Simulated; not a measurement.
# Ba2Co2O6, r2SCAN: a self-consistent calculation at fixed positions

Program: an electronic-structure code (development build), plane waves with its own PAW datasets. The cell is a known structure type with other elements put in, at an estimated volume. It was generated, and needn't be a real material.

## Input

Lengths are in Å, energies in eV and positions fractional. Keys for the starting density, mixing and convergence are left out.

```yaml
crystal:
  lattice:
    - [3.94143607, 0.00992591, 3.93146025]
    - [0.00994587, 3.93148021, 0.0]
    - [3.92154432, -0.00992591, -3.93146025]
  atoms:
    - { symbol: Ba, position: [0.0, 0.0, 0.0] }
    - { symbol: Ba, position: [0.5, 0.0, 0.5] }
    - { symbol: Co, position: [0.487, 0.487, 0.0], spin: 3.0 }
    - { symbol: Co, position: [0.987, 0.487, 0.5], spin: -3.0 }
    - { symbol: O, position: [0.26405, 0.5092, 0.24515] }
    - { symbol: O, position: [0.76405, 0.5092, 0.74515] }
    - { symbol: O, position: [0.26405, 0.5092, 0.75485] }
    - { symbol: O, position: [0.76405, 0.5092, 0.25485] }
    - { symbol: O, position: [0.0092, 0.0189, 0.5] }
    - { symbol: O, position: [0.5092, 0.0189, 0.0] }
kpoints:
  mp_grid: { grid: [3, 5, 3], shift: [0.5, 0.0, 0.0] }
magnetization:
  spin_polarized: true
scf:
  occupations: { method: fermi_dirac, width: 0.0584 }
hamiltonian:
  pseudopotentials: { kind: paw }
  xc: r2scan
basis:
  ecutwfc: 500
```

## Result

- Free energy: -25606.3906 eV per cell, -2560.6391 eV per atom (its zero depends on the PAW datasets)
- Energy extrapolated to zero smearing: -25606.3643 eV per cell
- Valence electrons: 90
- k-points at the start of the run: 16
- Spin: collinear
- Total spin moment of the cell: about -0.5 μB

Electrons near each atom are the smooth valence density's integral over a sphere (radii in Å: Ba 1.40, Co 1.39, O 0.95). The spheres may overlap, only waves up to 11 Å⁻¹ are summed, and the values aren't ionic charges. The spin moments are the program's own, from other spheres that don't overlap.

| Atom | Electrons | Spin moment, μB |
|---|---|---|
| Ba 1 | 7.45 | 0.00 |
| Ba 2 | 7.45 | 0.00 |
| Co 3 | 17.37 | 2.56 |
| Co 4 | 17.35 | -2.74 |
| O 5 | 5.68 | 0.17 |
| O 6 | 5.68 | -0.25 |
| O 7 | 5.68 | 0.17 |
| O 8 | 5.68 | -0.25 |
| O 9 | 5.68 | -0.35 |
| O 10 | 5.68 | 0.25 |

Long-wave Fourier components of the smooth valence density, as its integral over the cell times exp(-iG·r), in electrons:

| h k l | d, Å | Re | Im |
|---|---|---|---|
| 0 1 0 | 3.932 | -27.4 | -2.30 |
| 1 0 -1 | 3.932 | -27.3 | -2.30 |
| 1 0 1 | 3.932 | -27.3 | -2.30 |
| 1 1 1 | 2.784 | 20.9 | 5.94 |
| 1 1 -1 | 2.784 | 20.9 | 5.94 |
| 2 0 0 | 2.784 | 20.8 | 5.94 |
| 1 -1 1 | 2.776 | 21.0 | -0.01 |
| 1 -1 -1 | 2.776 | 21.0 | -0.01 |
| 0 0 2 | 2.776 | 21.0 | 0.00 |
| 1 0 -2 | 2.485 | -0.02 | 0.01 |
| 1 0 2 | 2.485 | -0.02 | 0.01 |
| 2 1 0 | 2.276 | 3.88 | -10.2 |
| 0 1 2 | 2.268 | 3.69 | -3.41 |
| 0 1 -2 | 2.268 | 3.69 | -3.41 |

This state isn't known to be the ground state.
